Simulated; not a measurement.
# O6Rb2Na4B2, PBE: a self-consistent calculation at fixed positions

Program: an electronic-structure code (development build), plane waves with its own PAW datasets. The cell is strained, with displaced atoms. It was generated, and needn't be a real material.

## Input

Lengths are in Å, energies in eV and positions fractional. Keys for the starting density, mixing and convergence are left out.

```yaml
crystal:
  lattice:
    - [6.219095, 0.073909, -0.118613]
    - [0.06845, 5.671193, 0.017067]
    - [-0.107319, 0.016673, 5.798588]
  atoms:
    - { symbol: O, position: [0.230453, 0.94297, 0.643845] }
    - { symbol: O, position: [0.234091, 0.545027, 0.651572] }
    - { symbol: O, position: [0.728531, 0.021091, 0.342805] }
    - { symbol: O, position: [0.734594, 0.435955, 0.33073] }
    - { symbol: Rb, position: [0.737885, 0.75228, 0.882994] }
    - { symbol: Rb, position: [0.243673, 0.242179, 0.117404] }
    - { symbol: O, position: [0.228434, 0.763852, 0.00481] }
    - { symbol: O, position: [0.753538, 0.24943, 0.964413] }
    - { symbol: Na, position: [0.481215, 0.760731, 0.381932] }
    - { symbol: Na, position: [0.030604, 0.747112, 0.389633] }
    - { symbol: Na, position: [0.994738, 0.252319, 0.651671] }
    - { symbol: Na, position: [0.534879, 0.27141, 0.619593] }
    - { symbol: B, position: [0.241414, 0.764864, 0.787021] }
    - { symbol: B, position: [0.763496, 0.231366, 0.236137] }
kpoints:
  mp_grid: { grid: [3, 3, 3], shift: [0.5, 0.5, 0.0] }
magnetization:
  spin_polarized: false
scf:
  occupations: { method: fermi_dirac }
  lower_state_search: "off"
hamiltonian:
  pseudopotentials: { kind: paw }
  xc: pbe
basis:
  ecutwfc: 420
```

## Result

- Free energy: -16207.4227 eV per cell, -1157.6731 eV per atom (its zero depends on the PAW datasets)
- Energy extrapolated to zero smearing: -16207.4227 eV per cell
- Valence electrons: 96
- k-points at the start of the run: 14
- Spin: not polarised

Electrons near each atom are the smooth valence density's integral over a sphere (radii in Å: O 0.95, Rb 1.40, Na 1.40, B 1.15). The spheres may overlap, only waves up to 11 Å⁻¹ are summed, and the values aren't ionic charges.

| Atom | Electrons |
|---|---|
| O 1 | 5.93 |
| O 2 | 5.78 |
| O 3 | 5.85 |
| O 4 | 5.91 |
| Rb 5 | 7.48 |
| Rb 6 | 7.48 |
| O 7 | 5.93 |
| O 8 | 5.68 |
| Na 9 | 8.41 |
| Na 10 | 8.47 |
| Na 11 | 8.45 |
| Na 12 | 8.39 |
| B 13 | 5.91 |
| B 14 | 5.17 |

Long-wave Fourier components of the smooth valence density, as its integral over the cell times exp(-iG·r), in electrons:

| h k l | d, Å | Re | Im |
|---|---|---|---|
| 1 0 0 | 6.215 | 1.04 | -0.46 |
| 0 0 1 | 5.795 | -12.9 | 2.00 |
| 0 1 0 | 5.670 | 0.86 | 0.60 |
| 1 0 -1 | 4.320 | -7.81 | -1.95 |
| 1 1 0 | 4.240 | 13.2 | -0.05 |
| 1 0 1 | 4.161 | 10.7 | 4.00 |
| 1 -1 0 | 4.139 | -12.8 | -0.60 |
| 0 1 1 | 4.066 | 6.92 | -3.35 |
| 0 1 -1 | 4.040 | -5.57 | -0.19 |
| 1 1 -1 | 3.456 | -3.89 | -4.24 |
| 1 -1 -1 | 3.417 | 3.74 | 0.38 |
| 1 1 1 | 3.388 | -2.27 | 0.12 |
| 1 -1 1 | 3.322 | 2.18 | 0.68 |
| 2 0 0 | 3.107 | -13.1 | -9.62 |

This state isn't known to be the ground state.
